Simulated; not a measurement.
# Rh8B4, PBE: a self-consistent calculation at fixed positions

Program: an electronic-structure code (development build), plane waves with its own PAW datasets. The cell is disordered. It was generated, and needn't be a real material.

## Input

Lengths are in Å, energies in eV and positions fractional. Keys for the starting density, mixing and convergence are left out.

```yaml
crystal:
  lattice:
    - [4.996927, 0.455907, -0.690198]
    - [-0.495595, 6.20326, -0.765634]
    - [-0.218358, 0.656902, 5.366103]
  atoms:
    - { symbol: Rh, position: [0.087703, 0.404297, 0.097605] }
    - { symbol: Rh, position: [0.676842, 0.855537, 0.432627] }
    - { symbol: Rh, position: [0.77194, 0.076888, 0.041961] }
    - { symbol: Rh, position: [0.061671, 0.736784, 0.799648] }
    - { symbol: Rh, position: [0.091944, 0.146943, 0.711264] }
    - { symbol: Rh, position: [0.646751, 0.395882, 0.324097] }
    - { symbol: Rh, position: [0.578193, 0.693604, 0.97251] }
    - { symbol: Rh, position: [0.163852, 0.768729, 0.33734] }
    - { symbol: B, position: [0.302987, 0.0859, 0.205812] }
    - { symbol: B, position: [0.474075, 0.32875, 0.845903] }
    - { symbol: B, position: [0.226146, 0.437521, 0.517941] }
    - { symbol: B, position: [0.780293, 0.455781, 0.740501] }
kpoints:
  mp_grid: { grid: [4, 3, 4], shift: [0.5, 0.0, 0.5] }
magnetization:
  spin_polarized: false
scf:
  occupations: { method: fermi_dirac }
  lower_state_search: "off"
hamiltonian:
  pseudopotentials: { kind: paw }
  xc: pbe
basis:
  ecutwfc: 420
```

## Result

- Free energy: -51841.5329 eV per cell, -4320.1277 eV per atom (its zero depends on the PAW datasets)
- Energy extrapolated to zero smearing: -51841.3059 eV per cell
- Valence electrons: 148
- k-points at the start of the run: 24
- Spin: not polarised

Electrons near each atom are the smooth valence density's integral over a sphere (radii in Å: Rh 1.40, B 1.15). The spheres may overlap, only waves up to 11 Å⁻¹ are summed, and the values aren't ionic charges.

| Atom | Electrons |
|---|---|
| Rh 1 | 16.44 |
| Rh 2 | 16.11 |
| Rh 3 | 16.23 |
| Rh 4 | 16.29 |
| Rh 5 | 16.19 |
| Rh 6 | 16.12 |
| Rh 7 | 16.19 |
| Rh 8 | 16.25 |
| B 9 | 2.35 |
| B 10 | 2.59 |
| B 11 | 2.50 |
| B 12 | 2.69 |

Long-wave Fourier components of the smooth valence density, as its integral over the cell times exp(-iG·r), in electrons:

| h k l | d, Å | Re | Im |
|---|---|---|---|
| 0 1 0 | 6.267 | -1.07 | 14.3 |
| 0 0 1 | 5.337 | 13.3 | -10.8 |
| 1 0 0 | 4.994 | 16.8 | 9.66 |
| 0 1 1 | 4.077 | -6.97 | 2.99 |
| 0 1 -1 | 4.050 | -5.06 | -15.7 |
| 1 0 -1 | 3.988 | -7.01 | -11.5 |
| 1 1 0 | 3.961 | 7.54 | 1.27 |
| 1 -1 0 | 3.853 | 2.66 | 12.8 |
| 1 1 -1 | 3.392 | -9.52 | 3.73 |
| 1 0 1 | 3.380 | 14.5 | 18.8 |
| 1 -1 -1 | 3.338 | -5.11 | 3.19 |
| 0 2 0 | 3.134 | -20.6 | 7.11 |
| 1 1 1 | 3.005 | 2.99 | -4.24 |
| 1 -1 1 | 2.946 | -0.44 | 32.7 |

This state isn't known to be the ground state.
